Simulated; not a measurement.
# B4Ho2C4, r2SCAN: a self-consistent calculation at fixed positions

Program: an electronic-structure code (development build), plane waves with its own PAW datasets. The cell is a known structure type with other elements put in, then strained and with its atoms displaced. It was generated, and needn't be a real material.

## Input

Lengths are in Å, energies in eV and positions fractional. Keys for the starting density, mixing and convergence are left out.

```yaml
crystal:
  lattice:
    - [5.516348, -0.050958, -0.128042]
    - [-0.050958, 5.515197, 0.162445]
    - [-0.083518, 0.105957, 3.452092]
  atoms:
    - { symbol: B, position: [0.370389, 0.856045, 0.499896] }
    - { symbol: B, position: [0.132259, 0.3703, 0.497842] }
    - { symbol: B, position: [0.643942, 0.13933, 0.505999] }
    - { symbol: B, position: [0.86177, 0.643917, 0.509695] }
    - { symbol: Ho, position: [0.997742, 0.013194, 0.991265] }
    - { symbol: Ho, position: [0.500606, 0.503095, 0.007684] }
    - { symbol: C, position: [0.158876, 0.655932, 0.505081] }
    - { symbol: C, position: [0.330093, 0.154819, 0.506832] }
    - { symbol: C, position: [0.837633, 0.33284, 0.509281] }
    - { symbol: C, position: [0.654239, 0.834432, 0.506882] }
kpoints:
  mp_grid: { grid: [3, 3, 5], shift: [0.0, 0.0, 0.0] }
magnetization:
  spin_polarized: false
scf:
  occupations: { method: fermi_dirac }
  lower_state_search: standard
hamiltonian:
  pseudopotentials: { kind: paw }
  xc: r2scan
basis:
  ecutwfc: 500
```

## Result

- Free energy: -24293.1745 eV per cell, -2429.3174 eV per atom (its zero depends on the PAW datasets)
- Energy extrapolated to zero smearing: -24292.8204 eV per cell
- Valence electrons: 70
- k-points at the start of the run: 23
- Spin: not polarised

Electrons near each atom are the smooth valence density's integral over a sphere (radii in Å: B 1.15, Ho 1.40, C 1.06). The spheres may overlap, only waves up to 11 Å⁻¹ are summed, and the values aren't ionic charges.

| Atom | Electrons |
|---|---|
| B 1 | 3.62 |
| B 2 | 3.61 |
| B 3 | 3.57 |
| B 4 | 3.49 |
| Ho 5 | 19.03 |
| Ho 6 | 19.02 |
| C 7 | 4.23 |
| C 8 | 4.08 |
| C 9 | 4.26 |
| C 10 | 4.25 |

Long-wave Fourier components of the smooth valence density, as its integral over the cell times exp(-iG·r), in electrons:

| h k l | d, Å | Re | Im |
|---|---|---|---|
| 1 0 0 | 5.511 | 0.09 | 0.37 |
| 0 1 0 | 5.507 | -0.11 | -0.98 |
| 1 -1 0 | 3.928 | 25.0 | 2.24 |
| 1 1 0 | 3.864 | 25.0 | -1.75 |
| 0 0 1 | 3.445 | 12.2 | 0.73 |
| 0 1 1 | 3.002 | 0.08 | 0.45 |
| 1 0 -1 | 2.984 | 0.10 | -1.20 |
| 1 0 1 | 2.862 | -0.24 | 1.59 |
| 0 1 -1 | 2.845 | -0.10 | -2.27 |
| 2 0 0 | 2.756 | 20.7 | 0.02 |
| 0 2 0 | 2.753 | 20.4 | -2.86 |
| 1 -1 -1 | 2.693 | 29.4 | 1.15 |
| 1 1 1 | 2.583 | 28.2 | -0.94 |
| 1 1 -1 | 2.560 | 27.8 | -0.84 |

This state isn't known to be the ground state.
